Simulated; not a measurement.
# Sb2Mn2Au2, r2SCAN +U: a self-consistent calculation at fixed positions

Program: an electronic-structure code (development build), plane waves with its own PAW datasets. The cell is a crystal's, with a point defect. It was generated, and needn't be a real material.

## Input

Lengths are in Å, energies in eV and positions fractional. Keys for the starting density, mixing and convergence are left out.

```yaml
crystal:
  lattice:
    - [-3.242396, -0.035332, 3.214897]
    - [3.255497, 0.016455, 3.227998]
    - [0.051787, 6.499855, -0.018878]
  atoms:
    - { symbol: Sb, position: [0.053938, 0.995602, 0.99266] }
    - { symbol: Mn, position: [0.509684, 0.536967, 0.528915] }
    - { symbol: Au, position: [0.011533, 0.478802, 0.265641] }
    - { symbol: Au, position: [0.489933, 0.983138, 0.743602] }
    - { symbol: Sb, position: [0.000399, 0.978039, 0.501559] }
    - { symbol: Mn, position: [0.478542, 0.475914, 0.998139] }
kpoints:
  mp_grid: { grid: [4, 4, 3], shift: [0.5, 0.0, 0.0] }
magnetization:
  spin_polarized: false
scf:
  occupations: { method: fermi_dirac, width: 0.049 }
  lower_state_search: "off"
hamiltonian:
  pseudopotentials: { kind: paw }
  xc: r2scan
  hubbard:
    projectors: all-electron-ortho-atomic
    sites: [{ species: Mn, l: d, u_eff: 4.55 }]
basis:
  ecutwfc: 500
```

## Result

- Free energy: -47122.1571 eV per cell, -7853.6928 eV per atom (its zero depends on the PAW datasets)
- Energy extrapolated to zero smearing: -47122.1497 eV per cell
- Valence electrons: 98
- k-points at the start of the run: 24
- Spin: not polarised

Electrons near each atom are the smooth valence density's integral over a sphere (radii in Å: Sb 1.40, Mn 1.40, Au 1.40). The spheres may overlap, only waves up to 11 Å⁻¹ are summed, and the values aren't ionic charges.

| Atom | Electrons |
|---|---|
| Sb 1 | 13.09 |
| Mn 2 | 14.13 |
| Au 3 | 17.94 |
| Au 4 | 18.09 |
| Sb 5 | 13.10 |
| Mn 6 | 14.04 |

Eigenvalues of the Hubbard occupation matrices (for one spin):

- Mn 2 3d: 0.03 0.04 0.93 0.95 0.96
- Mn 6 3d: 0.03 0.03 0.94 0.95 0.96

Long-wave Fourier components of the smooth valence density, as its integral over the cell times exp(-iG·r), in electrons:

| h k l | d, Å | Re | Im |
|---|---|---|---|
| 0 0 1 | 6.499 | -2.14 | 3.40 |
| 0 1 0 | 4.584 | -1.68 | 2.50 |
| 1 0 0 | 4.566 | -2.60 | -6.87 |
| 1 0 -1 | 3.763 | -1.42 | 23.6 |
| 0 1 1 | 3.759 | -3.26 | 20.3 |
| 0 1 -1 | 3.734 | 4.29 | -31.1 |
| 1 0 1 | 3.709 | -1.54 | -34.5 |
| 0 0 2 | 3.250 | 15.1 | -1.43 |
| 1 -1 0 | 3.249 | 15.0 | 0.15 |
| 1 1 0 | 3.221 | 14.3 | -4.49 |
| 1 -1 -1 | 2.925 | -0.26 | -6.13 |
| 1 1 -1 | 2.893 | -0.45 | -0.20 |
| 1 -1 1 | 2.888 | 3.01 | -1.82 |
| 1 1 1 | 2.880 | 3.23 | 4.69 |

A later search on this cell and these settings reached a state 13 meV per atom lower, so the state above isn't the ground state.
